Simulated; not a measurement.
# Ir4As8, a composed functional: a self-consistent calculation at fixed positions

Program: an electronic-structure code (development build), plane waves with its own PAW datasets. The cell is disordered. It was generated, and needn't be a real material.

## Input

Lengths are in Å, energies in eV and positions fractional. Keys for the starting density, mixing and convergence are left out.

```yaml
crystal:
  lattice:
    - [5.803191, 1.31797, -0.155732]
    - [-1.324719, 6.174759, 0.943979]
    - [-0.827977, 1.020405, 6.489324]
  atoms:
    - { symbol: Ir, position: [0.696907, 0.854995, 0.349992] }
    - { symbol: Ir, position: [0.27004, 0.6283, 0.364169] }
    - { symbol: Ir, position: [0.110085, 0.882256, 0.622449] }
    - { symbol: Ir, position: [0.324748, 0.191942, 0.208224] }
    - { symbol: As, position: [0.955713, 0.306302, 0.385434] }
    - { symbol: As, position: [0.36972, 0.496129, 0.806221] }
    - { symbol: As, position: [0.68714, 0.83072, 0.77433] }
    - { symbol: As, position: [0.609432, 0.545798, 0.142114] }
    - { symbol: As, position: [0.036184, 0.937583, 0.008115] }
    - { symbol: As, position: [0.716332, 0.22575, 0.993643] }
    - { symbol: As, position: [0.008643, 0.533662, 0.986479] }
    - { symbol: As, position: [0.481559, 0.222132, 0.609096] }
kpoints:
  mp_grid: { grid: [3, 3, 3], shift: [0.0, 0.0, 0.0] }
magnetization:
  spin_polarized: false
scf:
  occupations: { method: fermi_dirac, width: 0.0107 }
  lower_state_search: "off"
hamiltonian:
  pseudopotentials: { kind: paw }
  xc: { exchange: { pbe: 0.68, b88: 0.32 }, correlation: lyp }
basis:
  ecutwfc: 420
```

## Result

- Free energy: -86603.1779 eV per cell, -7216.9315 eV per atom (its zero depends on the PAW datasets)
- Energy extrapolated to zero smearing: -86603.1760 eV per cell
- Valence electrons: 188
- k-points at the start of the run: 14
- Spin: not polarised

Electrons near each atom are the smooth valence density's integral over a sphere (radii in Å: Ir 1.40, As 1.40). The spheres may overlap, only waves up to 11 Å⁻¹ are summed, and the values aren't ionic charges.

| Atom | Electrons |
|---|---|
| Ir 1 | 15.64 |
| Ir 2 | 15.71 |
| Ir 3 | 15.69 |
| Ir 4 | 15.73 |
| As 5 | 13.93 |
| As 6 | 14.13 |
| As 7 | 14.04 |
| As 8 | 14.15 |
| As 9 | 13.97 |
| As 10 | 14.10 |
| As 11 | 14.18 |
| As 12 | 13.93 |

Long-wave Fourier components of the smooth valence density, as its integral over the cell times exp(-iG·r), in electrons:

| h k l | d, Å | Re | Im |
|---|---|---|---|
| 0 0 1 | 6.226 | 9.35 | -11.3 |
| 0 1 0 | 6.043 | -5.55 | 2.69 |
| 1 0 0 | 5.908 | -3.45 | -0.80 |
| 0 1 1 | 5.269 | -23.1 | 3.35 |
| 1 0 -1 | 4.574 | 6.79 | 17.6 |
| 1 1 0 | 4.328 | 8.11 | 23.2 |
| 1 -1 0 | 4.129 | 14.2 | -0.08 |
| 1 -1 -1 | 4.061 | -3.59 | -14.3 |
| 1 0 1 | 4.045 | 7.65 | 11.5 |
| 1 1 1 | 3.816 | -14.4 | 9.37 |
| 0 1 -1 | 3.771 | -2.70 | -12.4 |
| 1 1 -1 | 3.339 | 28.2 | -9.65 |
| 0 1 2 | 3.223 | -10.4 | -25.8 |
| 0 2 1 | 3.147 | 7.93 | -5.45 |

This state isn't known to be the ground state.
